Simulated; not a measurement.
# Sc4Si8Rh4S2O8H4, PBE: a self-consistent calculation at fixed positions

Program: an electronic-structure code (development build), plane waves with its own PAW datasets. The cell is a stack of two films. It was generated, and needn't be a real material.

## Input

Lengths are in Å, energies in eV and positions fractional. Keys for the starting density, mixing and convergence are left out.

```yaml
crystal:
  lattice:
    - [8.788613, -0.041735, 0.023694]
    - [-0.536075, -4.277317, -0.061597]
    - [0.029303, 0.154496, 11.050186]
  atoms:
    - { symbol: Sc, position: [0.636651, 0.554692, 0.04504] }
    - { symbol: Sc, position: [0.139408, 0.039008, 0.060292] }
    - { symbol: Sc, position: [0.496883, 0.539434, 0.32796] }
    - { symbol: Sc, position: [0.995147, 0.049083, 0.342694] }
    - { symbol: Si, position: [0.345776, 0.550098, 0.042937] }
    - { symbol: Si, position: [0.846961, 0.039531, 0.06317] }
    - { symbol: Si, position: [0.79257, 0.539731, 0.323385] }
    - { symbol: Si, position: [0.288272, 0.046605, 0.346933] }
    - { symbol: Rh, position: [0.217674, 0.544171, 0.24288] }
    - { symbol: Rh, position: [0.713296, 0.040217, 0.427406] }
    - { symbol: Rh, position: [0.916328, 0.547981, 0.524041] }
    - { symbol: Rh, position: [0.417307, 0.046331, 0.148444] }
    - { symbol: Si, position: [0.16063, 0.54481, 0.453686] }
    - { symbol: Si, position: [0.657678, 0.038696, 0.218742] }
    - { symbol: Si, position: [0.97738, 0.556826, 0.170723] }
    - { symbol: Si, position: [0.47502, 0.040084, 0.502904] }
    - { symbol: S, position: [0.977323, 0.165642, 0.862027] }
    - { symbol: S, position: [0.467027, 0.730666, 0.803927] }
    - { symbol: O, position: [0.020833, 0.062485, 0.744798] }
    - { symbol: O, position: [0.90611, 0.400184, 0.863585] }
    - { symbol: O, position: [0.425433, 0.835611, 0.92082] }
    - { symbol: O, position: [0.539815, 0.48206, 0.805721] }
    - { symbol: O, position: [0.140288, 0.226235, 0.939861] }
    - { symbol: O, position: [0.857222, 0.913668, 0.928092] }
    - { symbol: O, position: [0.306132, 0.663644, 0.732821] }
    - { symbol: O, position: [0.5887, 0.976089, 0.740216] }
    - { symbol: H, position: [0.0451, 0.804946, 0.65076] }
    - { symbol: H, position: [0.878557, 0.732722, 0.915719] }
    - { symbol: H, position: [0.316667, 0.550817, 0.664505] }
    - { symbol: H, position: [0.561897, 0.155026, 0.752058] }
kpoints:
  mp_grid: { grid: [2, 4, 2], shift: [0.5, 0.5, 0.0] }
magnetization:
  spin_polarized: false
scf:
  occupations: { method: fermi_dirac }
  lower_state_search: "off"
hamiltonian:
  pseudopotentials: { kind: paw }
  xc: pbe
basis:
  ecutwfc: 420
```

## Result

- Free energy: -45631.1546 eV per cell, -1521.0385 eV per atom (its zero depends on the PAW datasets)
- Energy extrapolated to zero smearing: -45630.9836 eV per cell
- Valence electrons: 208
- k-points at the start of the run: 8
- Spin: not polarised

Electrons near each atom are the smooth valence density's integral over a sphere (radii in Å: Sc 1.40, Si 1.40, Rh 1.40, S 1.32, O 0.95, H 0.66). The spheres may overlap, only waves up to 11 Å⁻¹ are summed, and the values aren't ionic charges.

| Atom | Electrons |
|---|---|
| Sc 1 | 9.68 |
| Sc 2 | 11.29 |
| Sc 3 | 9.78 |
| Sc 4 | 9.78 |
| Si 5 | 3.82 |
| Si 6 | 4.89 |
| Si 7 | 3.75 |
| Si 8 | 3.76 |
| Rh 9 | 16.74 |
| Rh 10 | 16.54 |
| Rh 11 | 16.22 |
| Rh 12 | 16.61 |
| Si 13 | 3.47 |
| Si 14 | 3.85 |
| Si 15 | 3.68 |
| Si 16 | 3.40 |
| S 17 | 10.67 |
| S 18 | 10.42 |
| O 19 | 5.97 |
| O 20 | 6.33 |
| O 21 | 6.07 |
| O 22 | 6.23 |
| O 23 | 6.06 |
| O 24 | 6.37 |
| O 25 | 6.00 |
| O 26 | 6.11 |
| H 27 | 0.52 |
| H 28 | 1.51 |
| H 29 | 1.24 |
| H 30 | 1.48 |

Long-wave Fourier components of the smooth valence density, as its integral over the cell times exp(-iG·r), in electrons:

| h k l | d, Å | Re | Im |
|---|---|---|---|
| 0 0 1 | 11.047 | 12.7 | -28.2 |
| 1 0 0 | 8.726 | 0.10 | -1.70 |
| 1 0 1 | 6.854 | -23.7 | -14.4 |
| 1 0 -1 | 6.841 | 1.70 | -26.8 |
| 0 0 2 | 5.523 | -3.65 | 21.2 |
| 1 0 2 | 4.671 | -0.45 | 34.8 |
| 1 0 -2 | 4.663 | 37.3 | 18.5 |
| 2 0 0 | 4.363 | 18.4 | 6.67 |
| 0 1 0 | 4.279 | 7.58 | 3.94 |
| 2 0 1 | 4.060 | -2.61 | 14.9 |
| 2 0 -1 | 4.055 | 10.4 | -22.4 |
| 1 -1 0 | 4.037 | -3.59 | 20.5 |
| 0 1 -1 | 4.028 | 14.3 | -2.13 |
| 0 1 1 | 3.953 | 5.20 | -4.74 |

This state isn't known to be the ground state.
